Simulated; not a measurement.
# Pt4As4S4, PBE: a self-consistent calculation at fixed positions

Program: an electronic-structure code (development build), plane waves with its own PAW datasets. The cell is a known structure type with other elements put in, then strained and with its atoms displaced. It was generated, and needn't be a real material.

## Input

Lengths are in Å, energies in eV and positions fractional. Keys for the starting density, mixing and convergence are left out.

```yaml
crystal:
  lattice:
    - [5.962126, -0.008199, -0.012833]
    - [-0.008199, 5.915819, 0.004898]
    - [-0.012833, 0.004898, 5.966132]
  atoms:
    - { symbol: Pt, position: [0.978589, 3.7e-05, 0.999909] }
    - { symbol: Pt, position: [0.502208, 0.038828, 0.496811] }
    - { symbol: Pt, position: [0.509047, 0.508999, 0.988558] }
    - { symbol: Pt, position: [0.026421, 0.479652, 0.515447] }
    - { symbol: As, position: [0.598686, 0.613334, 0.583358] }
    - { symbol: As, position: [0.891057, 0.363886, 0.054319] }
    - { symbol: As, position: [0.108222, 0.905447, 0.346674] }
    - { symbol: As, position: [0.37071, 0.086684, 0.883979] }
    - { symbol: S, position: [0.362575, 0.376536, 0.376944] }
    - { symbol: S, position: [0.124072, 0.62909, 0.883281] }
    - { symbol: S, position: [0.891174, 0.113143, 0.605894] }
    - { symbol: S, position: [0.611889, 0.863824, 0.101044] }
kpoints:
  mp_grid: { grid: [3, 3, 3], shift: [0.0, 0.0, 0.5] }
magnetization:
  spin_polarized: false
scf:
  occupations: { method: fermi_dirac }
  lower_state_search: "off"
hamiltonian:
  pseudopotentials: { kind: paw }
  xc: pbe
basis:
  ecutwfc: 420
```

## Result

- Free energy: -73126.9569 eV per cell, -6093.9131 eV per atom (its zero depends on the PAW datasets)
- Energy extrapolated to zero smearing: -73126.8526 eV per cell
- Valence electrons: 156
- k-points at the start of the run: 14
- Spin: not polarised

Electrons near each atom are the smooth valence density's integral over a sphere (radii in Å: Pt 1.40, As 1.40, S 1.32). The spheres may overlap, only waves up to 11 Å⁻¹ are summed, and the values aren't ionic charges.

| Atom | Electrons |
|---|---|
| Pt 1 | 17.50 |
| Pt 2 | 17.16 |
| Pt 3 | 17.16 |
| Pt 4 | 17.12 |
| As 5 | 14.04 |
| As 6 | 14.36 |
| As 7 | 14.25 |
| As 8 | 14.17 |
| S 9 | 5.66 |
| S 10 | 5.48 |
| S 11 | 5.50 |
| S 12 | 5.54 |

Long-wave Fourier components of the smooth valence density, as its integral over the cell times exp(-iG·r), in electrons:

| h k l | d, Å | Re | Im |
|---|---|---|---|
| 0 0 1 | 5.966 | 3.51 | 2.45 |
| 1 0 0 | 5.962 | 0.68 | -2.13 |
| 0 1 0 | 5.916 | 3.27 | -5.07 |
| 1 0 -1 | 4.226 | 6.35 | 17.1 |
| 1 0 1 | 4.208 | 3.54 | -9.49 |
| 1 -1 0 | 4.205 | 2.46 | -9.40 |
| 0 1 1 | 4.204 | 4.64 | -14.8 |
| 0 1 -1 | 4.197 | 0.16 | -4.19 |
| 1 1 0 | 4.194 | 2.89 | -16.3 |
| 1 -1 -1 | 3.444 | 21.1 | -1.31 |
| 1 1 -1 | 3.434 | 23.8 | 4.31 |
| 1 -1 1 | 3.430 | 18.1 | 0.58 |
| 1 1 1 | 3.428 | 29.2 | -16.7 |
| 0 0 2 | 2.983 | 54.7 | 4.31 |

This state isn't known to be the ground state.
